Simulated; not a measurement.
# Cl6Ir2, PBE: a self-consistent calculation at fixed positions

Program: an electronic-structure code (development build), plane waves with its own PAW datasets. The cell is a known structure type with other elements put in, then strained and with its atoms displaced. It was generated, and needn't be a real material.

## Input

Lengths are in Å, energies in eV and positions fractional. Keys for the starting density, mixing and convergence are left out.

```yaml
crystal:
  lattice:
    - [2.939929, 5.19016, 0.06802]
    - [3.071863, -5.266375, 0.027105]
    - [1.912624, -0.048022, -5.702032]
  atoms:
    - { symbol: Cl, position: [0.247207, 0.243832, 0.777588] }
    - { symbol: Cl, position: [0.785822, 0.804545, 0.209598] }
    - { symbol: Cl, position: [0.424767, 0.07693, 0.210109] }
    - { symbol: Cl, position: [0.884032, 0.573989, 0.819055] }
    - { symbol: Cl, position: [0.585379, 0.891974, 0.801954] }
    - { symbol: Cl, position: [0.065323, 0.419163, 0.211062] }
    - { symbol: Ir, position: [0.158169, 0.813376, 0.010477] }
    - { symbol: Ir, position: [0.841936, 0.208142, 0.995859] }
kpoints:
  mp_grid: { grid: [4, 4, 3], shift: [0.0, 0.0, 0.5] }
magnetization:
  spin_polarized: false
scf:
  occupations: { method: fermi_dirac }
  lower_state_search: "off"
hamiltonian:
  pseudopotentials: { kind: paw }
  xc: pbe
basis:
  ecutwfc: 420
```

## Result

- Free energy: -30349.7409 eV per cell, -3793.7176 eV per atom (its zero depends on the PAW datasets)
- Energy extrapolated to zero smearing: -30349.7404 eV per cell
- Valence electrons: 76
- k-points at the start of the run: 26
- Spin: not polarised

Electrons near each atom are the smooth valence density's integral over a sphere (radii in Å: Cl 1.28, Ir 1.40). The spheres may overlap, only waves up to 11 Å⁻¹ are summed, and the values aren't ionic charges.

| Atom | Electrons |
|---|---|
| Cl 1 | 6.20 |
| Cl 2 | 6.29 |
| Cl 3 | 6.40 |
| Cl 4 | 6.56 |
| Cl 5 | 6.27 |
| Cl 6 | 6.59 |
| Ir 7 | 16.29 |
| Ir 8 | 16.46 |

Long-wave Fourier components of the smooth valence density, as its integral over the cell times exp(-iG·r), in electrons:

| h k l | d, Å | Re | Im |
|---|---|---|---|
| 0 0 1 | 5.731 | 38.2 | -0.92 |
| 1 -1 0 | 5.227 | -16.5 | -0.69 |
| 0 1 0 | 5.070 | 10.4 | -0.23 |
| 1 0 0 | 4.979 | 15.7 | 1.60 |
| 0 1 1 | 4.445 | 9.19 | -1.57 |
| 1 0 1 | 4.359 | 13.6 | -0.55 |
| 1 -1 -1 | 3.878 | -14.7 | -3.85 |
| 1 -1 1 | 3.846 | -15.8 | 1.20 |
| 0 1 -1 | 3.370 | 5.98 | 2.05 |
| 1 0 -1 | 3.353 | 12.9 | 2.91 |
| 1 -2 0 | 3.006 | -16.1 | -2.23 |
| 2 -1 0 | 2.949 | -18.9 | -1.29 |
| 1 1 1 | 2.943 | 16.6 | -2.03 |
| 0 0 2 | 2.866 | 2.81 | 0.04 |

This state isn't known to be the ground state.
